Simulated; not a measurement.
# Te4Zn4, a composed functional: a self-consistent calculation at fixed positions

Program: an electronic-structure code (development build), plane waves with its own PAW datasets. The cell is strained, with displaced atoms. It was generated, and needn't be a real material.

## Input

Lengths are in Å, energies in eV and positions fractional. Keys for the starting density, mixing and convergence are left out.

```yaml
crystal:
  lattice:
    - [-3.198423, 6.212179, 3.067799]
    - [3.082709, -3.083846, 5.975398]
    - [3.089117, 3.0592, -0.015527]
  atoms:
    - { symbol: Te, position: [0.025005, 0.013975, 0.003061] }
    - { symbol: Te, position: [0.998768, 0.495574, 0.478392] }
    - { symbol: Te, position: [0.488339, 0.747304, 0.768288] }
    - { symbol: Te, position: [0.49668, 0.24841, 0.288224] }
    - { symbol: Zn, position: [0.145543, 0.207992, 0.417489] }
    - { symbol: Zn, position: [0.142194, 0.704744, 0.934336] }
    - { symbol: Zn, position: [0.635656, 0.902534, 0.180107] }
    - { symbol: Zn, position: [0.595019, 0.418777, 0.748238] }
kpoints:
  mp_grid: { grid: [2, 2, 3], shift: [0, 0, 0] }
magnetization:
  spin_polarized: false
scf:
  occupations: { method: fermi_dirac }
hamiltonian:
  pseudopotentials: { kind: paw }
  xc:
    exchange: hjs_pbesol
    correlation: pbesol
    exx: { coeff: 0.323, omega: 0.26 }
basis:
  ecutwfc: 420
```

## Result

The hybrid ran on the mesh above. Its free energy and density were then corrected to a 3×3×4 mesh, by adding the change that a PBEsol run showed between the two meshes.

- Free energy: -40921.4755 eV per cell, -5115.1844 eV per atom (its zero depends on the PAW datasets)
- Valence electrons: 112
- k-points at the start of the run: 8
- Spin: not polarised

Electrons near each atom are the smooth valence density's integral over a sphere (radii in Å: Te 1.40, Zn 1.40). The spheres may overlap, only waves up to 11 Å⁻¹ are summed, and the values aren't ionic charges.

| Atom | Electrons |
|---|---|
| Te 1 | 14.20 |
| Te 2 | 14.18 |
| Te 3 | 14.29 |
| Te 4 | 14.27 |
| Zn 5 | 11.33 |
| Zn 6 | 11.27 |
| Zn 7 | 11.11 |
| Zn 8 | 11.21 |

Long-wave Fourier components of the smooth valence density, as the integral over the cell of the density times exp(-iG·r), in electrons:

| h k l | d, Å | Re | Im |
|---|---|---|---|
| 0 1 0 | 7.253 | -1.00 | -0.80 |
| 1 0 0 | 7.196 | -2.78 | -6.35 |
| 1 -1 0 | 5.700 | 2.95 | 0.34 |
| 1 1 0 | 4.670 | 0.29 | -1.66 |
| 0 0 1 | 4.176 | 3.09 | -1.60 |
| 1 0 1 | 4.148 | 0.17 | -3.96 |
| 0 1 1 | 3.707 | 0.28 | 5.30 |
| 1 -1 1 | 3.696 | 4.20 | -1.55 |
| 0 2 0 | 3.626 | -7.92 | 5.04 |
| 2 0 0 | 3.598 | 40.6 | -36.7 |
| 0 1 -1 | 3.536 | 39.9 | 37.1 |
| 1 -2 0 | 3.530 | 45.4 | 35.3 |
| 1 1 1 | 3.512 | 43.8 | 32.5 |
| 2 -1 0 | 3.510 | -4.31 | -0.01 |

This state isn't known to be the ground state.
